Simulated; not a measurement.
# La2Ge4Si2LiHgBr, LDA: a self-consistent calculation at fixed positions

Program: an electronic-structure code (development build), plane waves with its own PAW datasets. The cell is a stack of two films. It was generated, and needn't be a real material.

## Input

Lengths are in Å, energies in eV and positions fractional. Keys for the starting density, mixing and convergence are left out.

```yaml
crystal:
  lattice:
    - [4.044758, -0.107097, -0.036245]
    - [0.110085, -4.09286, 0.012243]
    - [-0.144461, -0.047474, 15.359283]
  atoms:
    - { symbol: La, position: [0.951413, 0.8477, 0.320328] }
    - { symbol: La, position: [0.454232, 0.840379, 0.073724] }
    - { symbol: Ge, position: [0.982011, 0.330211, 0.478801] }
    - { symbol: Ge, position: [0.943182, 0.335368, 0.639099] }
    - { symbol: Ge, position: [0.465816, 0.862718, 0.643132] }
    - { symbol: Ge, position: [0.477709, 0.864355, 0.47945] }
    - { symbol: Si, position: [0.993269, 0.326938, 0.147907] }
    - { symbol: Si, position: [0.44313, 0.345709, 0.256795] }
    - { symbol: Li, position: [0.97883, 0.835166, 0.553922] }
    - { symbol: Hg, position: [0.383467, 0.581908, 0.806702] }
    - { symbol: Br, position: [0.892897, 0.107598, 0.920009] }
kpoints:
  mp_grid: { grid: [5, 5, 2], shift: [0.0, 0.5, 0.0] }
magnetization:
  spin_polarized: false
scf:
  occupations: { method: fermi_dirac, width: 0.0838 }
  lower_state_search: "off"
hamiltonian:
  pseudopotentials: { kind: paw }
  xc: lda
basis:
  ecutwfc: 420
```

## Result

- Free energy: -46653.8336 eV per cell, -4241.2576 eV per atom (its zero depends on the PAW datasets)
- Energy extrapolated to zero smearing: -46653.7811 eV per cell
- Valence electrons: 116
- k-points at the start of the run: 26
- Spin: not polarised

Electrons near each atom are the smooth valence density's integral over a sphere (radii in Å: La 1.40, Ge 1.40, Si 1.40, Li 1.40, Hg 1.40, Br 1.40). The spheres may overlap, only waves up to 11 Å⁻¹ are summed, and the values aren't ionic charges.

| Atom | Electrons |
|---|---|
| La 1 | 8.31 |
| La 2 | 8.17 |
| Ge 3 | 13.01 |
| Ge 4 | 12.86 |
| Ge 5 | 12.86 |
| Ge 6 | 13.01 |
| Si 7 | 3.28 |
| Si 8 | 3.23 |
| Li 9 | 3.82 |
| Hg 10 | 18.48 |
| Br 11 | 6.01 |

Long-wave Fourier components of the smooth valence density, as its integral over the cell times exp(-iG·r), in electrons:

| h k l | d, Å | Re | Im |
|---|---|---|---|
| 0 0 1 | 15.357 | -27.6 | 19.3 |
| 0 0 2 | 7.679 | 6.73 | -6.29 |
| 0 0 3 | 5.119 | -10.4 | -2.71 |
| 0 1 0 | 4.088 | -0.50 | 10.9 |
| 1 0 0 | 4.040 | -5.88 | -6.46 |
| 0 1 1 | 3.958 | -6.82 | -9.90 |
| 0 1 -1 | 3.944 | -2.42 | 14.0 |
| 1 0 -1 | 3.925 | -16.1 | 6.67 |
| 1 0 1 | 3.889 | -1.91 | -15.2 |
| 0 0 4 | 3.839 | -2.82 | -3.85 |
| 0 1 2 | 3.619 | 10.7 | -11.6 |
| 1 0 -2 | 3.603 | 3.28 | 6.31 |
| 0 1 -2 | 3.599 | 17.2 | 1.48 |
| 1 0 2 | 3.548 | 10.5 | 7.61 |

This state isn't known to be the ground state.
